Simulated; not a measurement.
# Co2N2, PBEsol: a self-consistent calculation at fixed positions

Program: an electronic-structure code (development build), plane waves with its own PAW datasets. The cell is a known structure type with other elements put in, at an estimated volume. It was generated, and needn't be a real material.

## Input

Lengths are in Å, energies in eV and positions fractional. Keys for the starting density, mixing and convergence are left out.

```yaml
crystal:
  lattice:
    - [1.452727, 2.516196, 0.0]
    - [-1.452727, 2.516196, 0.0]
    - [0.0, 0.0, 4.726144]
  atoms:
    - { symbol: Co, position: [0.66667, 0.66666, 0.0], spin: 2.43, spin_axis: [0.0, 0.0, 1.0] }
    - { symbol: Co, position: [0.33334, 0.33333, 0.5], spin: 2.43, spin_axis: [1.0, 0.0, 0.0] }
    - { symbol: "N", position: [0.66667, 0.66666, 0.375] }
    - { symbol: "N", position: [0.33334, 0.33333, 0.875] }
kpoints:
  mp_grid: { grid: [7, 7, 4], shift: [0.0, 0.0, 0.0] }
magnetization:
  noncollinear: true
  spin_orbit: false
scf:
  occupations: { method: fermi_dirac }
hamiltonian:
  pseudopotentials: { kind: paw }
  xc: pbesol
basis:
  ecutwfc: 420
```

## Result

The moments were held by a constraint that the input above leaves out: spin_locking {"lock_directions": true}.

- Free energy: -10942.5591 eV per cell, -2735.6398 eV per atom (its zero depends on the PAW datasets)
- Energy extrapolated to zero smearing: -10942.5160 eV per cell
- Valence electrons: 44
- k-points at the start of the run: 24
- Spin: spinor wavefunctions, with every site's spin moment under 0.01 μB

Electrons near each atom are the smooth valence density's integral over a sphere (radii in Å: Co 1.39, N 1.02). The spheres may overlap, only waves up to 11 Å⁻¹ are summed, and the values aren't ionic charges.

| Atom | Electrons |
|---|---|
| Co 1 | 18.51 |
| Co 2 | 18.51 |
| N 3 | 5.29 |
| N 4 | 5.29 |

Long-wave Fourier components of the smooth valence density, as the integral over the cell of the density times exp(-iG·r), in electrons:

| h k l | d, Å | Re | Im |
|---|---|---|---|
| 0 1 0 | 2.516 | -14.2 | 0.00 |
| 1 0 0 | 2.516 | -14.2 | 0.00 |
| 1 1 0 | 2.516 | -14.2 | 0.00 |
| 0 0 2 | 2.363 | 21.7 | 5.30 |
| 0 1 1 | 2.221 | 2.98 | 15.0 |
| 0 1 -1 | 2.221 | -2.98 | 15.0 |
| 1 0 1 | 2.221 | 2.98 | 15.0 |
| 1 0 -1 | 2.221 | -2.98 | 15.0 |
| 1 1 1 | 2.221 | -2.98 | -15.0 |
| 1 1 -1 | 2.221 | 2.98 | -15.0 |
| 0 1 2 | 1.722 | -8.31 | -1.48 |
| 0 1 -2 | 1.722 | -8.31 | 1.48 |
| 1 0 2 | 1.722 | -8.31 | -1.48 |
| 1 0 -2 | 1.722 | -8.31 | 1.48 |
